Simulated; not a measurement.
# Cu4Ge4Er3, PBE: a self-consistent calculation at fixed positions

Program: an electronic-structure code (development build), plane waves with its own PAW datasets. The cell is disordered. It was generated, and needn't be a real material.

## Input

Lengths are in Å, energies in eV and positions fractional. Keys for the starting density, mixing and convergence are left out.

```yaml
crystal:
  lattice:
    - [6.520921, -0.610803, -0.278847]
    - [-0.661989, 5.204869, -1.194017]
    - [-0.475958, 0.506989, 5.808483]
  atoms:
    - { symbol: Cu, position: [0.674678, 0.168743, 0.206619] }
    - { symbol: Cu, position: [0.153749, 0.140373, 0.650504] }
    - { symbol: Cu, position: [0.518513, 0.2417, 0.565293] }
    - { symbol: Cu, position: [0.183436, 0.713494, 0.490738] }
    - { symbol: Ge, position: [0.440318, 0.34675, 0.95629] }
    - { symbol: Ge, position: [0.828333, 0.166658, 0.786867] }
    - { symbol: Ge, position: [0.333093, 0.896033, 0.061282] }
    - { symbol: Ge, position: [0.106552, 0.537218, 0.835063] }
    - { symbol: Er, position: [0.613154, 0.747608, 0.466371] }
    - { symbol: Er, position: [0.109131, 0.25107, 0.192897] }
    - { symbol: Er, position: [0.788638, 0.729963, 0.990722] }
kpoints:
  mp_grid: { grid: [3, 4, 3], shift: [0.0, 0.0, 0.5] }
magnetization:
  spin_polarized: false
scf:
  occupations: { method: fermi_dirac }
  lower_state_search: "off"
hamiltonian:
  pseudopotentials: { kind: paw }
  xc: pbe
basis:
  ecutwfc: 420
```

## Result

- Free energy: -79937.3730 eV per cell, -7267.0339 eV per atom (its zero depends on the PAW datasets)
- Energy extrapolated to zero smearing: -79936.6018 eV per cell
- Valence electrons: 198
- k-points at the start of the run: 19
- Spin: not polarised

Electrons near each atom are the smooth valence density's integral over a sphere (radii in Å: Cu 1.40, Ge 1.40, Er 1.40). The spheres may overlap, only waves up to 11 Å⁻¹ are summed, and the values aren't ionic charges.

| Atom | Electrons |
|---|---|
| Cu 1 | 18.73 |
| Cu 2 | 18.83 |
| Cu 3 | 18.73 |
| Cu 4 | 18.47 |
| Ge 5 | 13.31 |
| Ge 6 | 13.31 |
| Ge 7 | 13.15 |
| Ge 8 | 13.46 |
| Er 9 | 20.11 |
| Er 10 | 20.26 |
| Er 11 | 20.27 |

Long-wave Fourier components of the smooth valence density, as its integral over the cell times exp(-iG·r), in electrons:

| h k l | d, Å | Re | Im |
|---|---|---|---|
| 1 0 0 | 6.335 | -5.53 | -5.85 |
| 0 0 1 | 5.727 | 0.71 | 3.88 |
| 0 1 0 | 5.203 | 10.6 | -20.6 |
| 1 0 -1 | 4.637 | 5.21 | 2.09 |
| 1 -1 0 | 4.550 | 2.70 | 4.37 |
| 0 1 -1 | 4.194 | -7.94 | 1.10 |
| 1 0 1 | 3.943 | 20.8 | 22.7 |
| 1 1 0 | 3.641 | -11.0 | 8.65 |
| 1 -1 1 | 3.601 | 15.6 | 8.78 |
| 0 1 1 | 3.580 | -2.19 | -13.5 |
| 1 -1 -1 | 3.525 | -3.76 | -9.23 |
| 1 1 -1 | 3.402 | -5.75 | -0.93 |
| 2 0 0 | 3.167 | -18.6 | -49.2 |
| 2 -1 0 | 3.022 | -5.06 | 32.8 |

This state isn't known to be the ground state.
